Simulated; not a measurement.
# Li2GeTeO6, PBE: a self-consistent calculation at fixed positions

Program: an electronic-structure code (development build), plane waves with its own PAW datasets. The cell is strained, with displaced atoms. It was generated, and needn't be a real material.

## Input

Lengths are in Å, energies in eV and positions fractional. Keys for the starting density, mixing and convergence are left out.

```yaml
crystal:
  lattice:
    - [2.517454, 4.339114, 0.150007]
    - [-2.598257, 4.385766, 0.251888]
    - [-0.070507, -2.686368, 4.751737]
  atoms:
    - { symbol: Li, position: [0.316553, 0.294621, 0.931434] }
    - { symbol: Li, position: [0.045295, 0.05066, 0.123765] }
    - { symbol: Ge, position: [0.513586, 0.512153, 0.527151] }
    - { symbol: Te, position: [0.828768, 0.836167, 0.500865] }
    - { symbol: O, position: [0.891262, 0.613487, 0.711848] }
    - { symbol: O, position: [0.217814, 0.870292, 0.704679] }
    - { symbol: O, position: [0.643036, 0.207332, 0.734494] }
    - { symbol: O, position: [0.081976, 0.430324, 0.265855] }
    - { symbol: O, position: [0.690901, 0.159189, 0.265162] }
    - { symbol: O, position: [0.452201, 0.713867, 0.271178] }
kpoints:
  mp_grid: { grid: [4, 4, 4], shift: [0.0, 0.5, 0.0] }
magnetization:
  spin_polarized: false
scf:
  occupations: { method: gaussian, width: 0.0232 }
  lower_state_search: "off"
hamiltonian:
  pseudopotentials: { kind: paw }
  xc: pbe
basis:
  ecutwfc: 420
```

## Result

- Free energy: -15088.0054 eV per cell, -1508.8005 eV per atom (its zero depends on the PAW datasets)
- Energy extrapolated to zero smearing: -15088.0054 eV per cell
- Valence electrons: 72
- k-points at the start of the run: 32
- Spin: not polarised

Electrons near each atom are the smooth valence density's integral over a sphere (radii in Å: Li 1.40, Ge 1.40, Te 1.40, O 0.95). The spheres may overlap, only waves up to 11 Å⁻¹ are summed, and the values aren't ionic charges.

| Atom | Electrons |
|---|---|
| Li 1 | 2.96 |
| Li 2 | 3.42 |
| Ge 3 | 13.99 |
| Te 4 | 15.47 |
| O 5 | 5.90 |
| O 6 | 5.79 |
| O 7 | 5.78 |
| O 8 | 5.63 |
| O 9 | 5.69 |
| O 10 | 5.72 |

Long-wave Fourier components of the smooth valence density, as its integral over the cell times exp(-iG·r), in electrons:

| h k l | d, Å | Re | Im |
|---|---|---|---|
| 0 0 1 | 4.868 | -25.1 | 0.91 |
| 0 1 0 | 4.343 | -5.76 | 8.62 |
| 1 0 0 | 4.208 | -4.77 | 11.4 |
| 1 1 -1 | 4.068 | -2.71 | -8.67 |
| 1 1 0 | 3.895 | 7.77 | 9.54 |
| 1 0 -1 | 3.734 | 6.72 | -12.5 |
| 0 1 -1 | 3.664 | 8.97 | -14.0 |
| 0 1 1 | 2.937 | 2.66 | -11.2 |
| 1 0 1 | 2.821 | 3.81 | -9.73 |
| 1 1 -2 | 2.679 | 3.63 | 10.4 |
| 1 -1 0 | 2.556 | 6.75 | -0.66 |
| 1 2 -1 | 2.539 | 9.69 | -0.27 |
| 1 1 1 | 2.533 | -7.08 | -3.53 |
| 2 1 -1 | 2.505 | 10.4 | -1.11 |

This state isn't known to be the ground state.
